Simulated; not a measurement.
# In2Lu6N2, a composed functional: a self-consistent calculation at fixed positions

Program: an electronic-structure code (development build), plane waves with its own PAW datasets. The cell is strained, with displaced atoms. It was generated, and needn't be a real material.

## Input

Lengths are in Å, energies in eV and positions fractional. Keys for the starting density, mixing and convergence are left out.

```yaml
crystal:
  lattice:
    - [9.39136, 0.015076, 0.067224]
    - [0.007538, 4.615465, -0.039681]
    - [0.033612, -0.039681, 4.746077]
  atoms:
    - { symbol: In, position: [0.989108, 0.958792, 0.9901] }
    - { symbol: In, position: [0.514893, 0.029761, 0.022423] }
    - { symbol: Lu, position: [0.255875, 0.478963, 0.993482] }
    - { symbol: Lu, position: [0.733404, 0.457567, 0.970686] }
    - { symbol: Lu, position: [0.988542, 0.481582, 0.529518] }
    - { symbol: Lu, position: [0.507442, 0.542646, 0.458401] }
    - { symbol: Lu, position: [0.259313, 0.030883, 0.498541] }
    - { symbol: Lu, position: [0.73927, 0.954624, 0.48982] }
    - { symbol: "N", position: [0.264764, 0.474962, 0.468429] }
    - { symbol: "N", position: [0.755246, 0.468057, 0.530597] }
kpoints:
  mp_grid: { grid: [2, 4, 4], shift: [0.0, 0.0, 0.0] }
magnetization:
  spin_polarized: false
scf:
  occupations: { method: fermi_dirac, width: 0.1061 }
  lower_state_search: "off"
hamiltonian:
  pseudopotentials: { kind: paw }
  xc: { exchange: r2scan, correlation: pbe }
basis:
  ecutwfc: 500
```

## Result

- Free energy: -100451.2643 eV per cell, -10045.1264 eV per atom (its zero depends on the PAW datasets)
- Energy extrapolated to zero smearing: -100451.1895 eV per cell
- Valence electrons: 186
- k-points at the start of the run: 20
- Spin: not polarised

Electrons near each atom are the smooth valence density's integral over a sphere (radii in Å: In 1.40, Lu 1.40, N 1.02). The spheres may overlap, only waves up to 11 Å⁻¹ are summed, and the values aren't ionic charges.

| Atom | Electrons |
|---|---|
| In 1 | 11.54 |
| In 2 | 11.68 |
| Lu 3 | 22.93 |
| Lu 4 | 23.13 |
| Lu 5 | 22.95 |
| Lu 6 | 23.05 |
| Lu 7 | 23.09 |
| Lu 8 | 23.05 |
| N 9 | 4.99 |
| N 10 | 5.05 |

Long-wave Fourier components of the smooth valence density, as its integral over the cell times exp(-iG·r), in electrons:

| h k l | d, Å | Re | Im |
|---|---|---|---|
| 1 0 0 | 9.391 | -6.66 | 4.72 |
| 0 0 1 | 4.745 | -29.3 | 0.78 |
| 2 0 0 | 4.695 | -29.7 | -1.56 |
| 0 1 0 | 4.615 | -29.7 | -4.10 |
| 1 0 1 | 4.260 | -3.57 | 9.60 |
| 1 0 -1 | 4.211 | 3.12 | -11.9 |
| 1 1 0 | 4.147 | -6.91 | -3.50 |
| 1 -1 0 | 4.136 | 6.69 | 2.20 |
| 2 0 1 | 3.362 | -11.7 | -9.06 |
| 0 1 -1 | 3.337 | -15.1 | -4.72 |
| 2 0 -1 | 3.314 | -10.5 | 0.35 |
| 2 1 0 | 3.297 | -11.3 | 9.81 |
| 2 -1 0 | 3.286 | -12.5 | -10.3 |
| 0 1 1 | 3.281 | -9.92 | -13.9 |

This state isn't known to be the ground state.
